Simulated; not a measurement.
# F6Ti2, LDA with spin-orbit coupling: a self-consistent calculation at fixed positions

Program: an electronic-structure code (development build), plane waves with its own PAW datasets. The cell is strained, with displaced atoms. It was generated, and needn't be a real material.

## Input

Lengths are in Å, energies in eV and positions fractional. Keys for the starting density, mixing and convergence are left out.

```yaml
crystal:
  lattice:
    - [5.40601, -0.00636, 0.023255]
    - [-2.708513, 5.076678, 0.150968]
    - [-2.68538, 1.851463, 4.702368]
  atoms:
    - { symbol: F, position: [0.775403, 0.781839, 0.731509] }
    - { symbol: F, position: [0.253169, 0.295817, 0.779452] }
    - { symbol: F, position: [0.696312, 0.188796, 0.73802] }
    - { symbol: F, position: [0.211557, 0.212999, 0.270183] }
    - { symbol: F, position: [0.765835, 0.693856, 0.257753] }
    - { symbol: F, position: [0.305312, 0.812135, 0.254804] }
    - { symbol: Ti, position: [0.991702, 0.025886, 0.991336], spin: 1, spin_axis: [-0.46924, 0.32352, 0.82168] }
    - { symbol: Ti, position: [0.466855, 0.443058, 0.510534], spin: -1, spin_axis: [-0.46924, 0.32352, 0.82168] }
kpoints:
  mp_grid: { grid: [4, 4, 4], shift: [0.5, 0.0, 0.0] }
magnetization:
  noncollinear: true
  spin_orbit: true
scf:
  occupations: { method: fermi_dirac, width: 0.0704 }
hamiltonian:
  pseudopotentials: { kind: paw_fr }
  xc: lda
basis:
  ecutwfc: 420
```

## Result

- Free energy: -9671.2930 eV per cell, -1208.9116 eV per atom (its zero depends on the PAW datasets)
- Energy extrapolated to zero smearing: -9671.2490 eV per cell
- Valence electrons: 66
- k-points at the start of the run: 64
- Spin: spinor wavefunctions
- Total spin moment of the cell: about (0.9, -0.6, -1.6) μB

Electrons near each atom are the smooth valence density's integral over a sphere (radii in Å: F 0.96, Ti 1.40). The spheres may overlap, only waves up to 11 Å⁻¹ are summed, and the values aren't ionic charges. The spin moments are the program's own, under a smooth weight round each atom that overlaps its neighbours', so an atom can show some of a neighbour's spin and they needn't add up to the total.

| Atom | Electrons | Spin moment (x, y, z), μB |
|---|---|---|
| F 1 | 6.63 | 0.01, -0.01, -0.03 |
| F 2 | 6.75 | 0.06, -0.04, -0.10 |
| F 3 | 6.77 | 0.07, -0.04, -0.11 |
| F 4 | 6.70 | 0.04, -0.03, -0.07 |
| F 5 | 6.68 | 0.03, -0.02, -0.06 |
| F 6 | 6.66 | 0.03, -0.02, -0.05 |
| Ti 7 | 11.71 | 0.32, -0.21, -0.55 |
| Ti 8 | 11.17 | 0.46, -0.30, -0.80 |

Long-wave Fourier components of the smooth valence density, as the integral over the cell of the density times exp(-iG·r), in electrons:

| h k l | d, Å | Re | Im |
|---|---|---|---|
| 0 1 0 | 4.664 | 4.02 | -4.54 |
| 0 0 1 | 4.652 | -1.39 | 0.92 |
| 1 0 0 | 4.562 | -1.07 | -1.26 |
| 1 -1 -1 | 4.550 | 5.08 | 2.13 |
| 0 1 1 | 4.234 | 27.3 | 0.69 |
| 1 -1 0 | 3.898 | 27.9 | -0.22 |
| 1 0 -1 | 3.866 | 27.5 | 1.73 |
| 1 0 1 | 2.868 | 3.76 | -0.67 |
| 1 -2 -1 | 2.867 | 0.61 | -0.83 |
| 1 1 0 | 2.861 | 0.70 | 2.65 |
| 1 -1 -2 | 2.849 | 4.66 | -1.59 |
| 0 1 -1 | 2.789 | 2.74 | 0.31 |
| 2 -1 -1 | 2.703 | 3.67 | 3.54 |
| 0 2 1 | 2.521 | -1.15 | -5.18 |

This state isn't known to be the ground state.
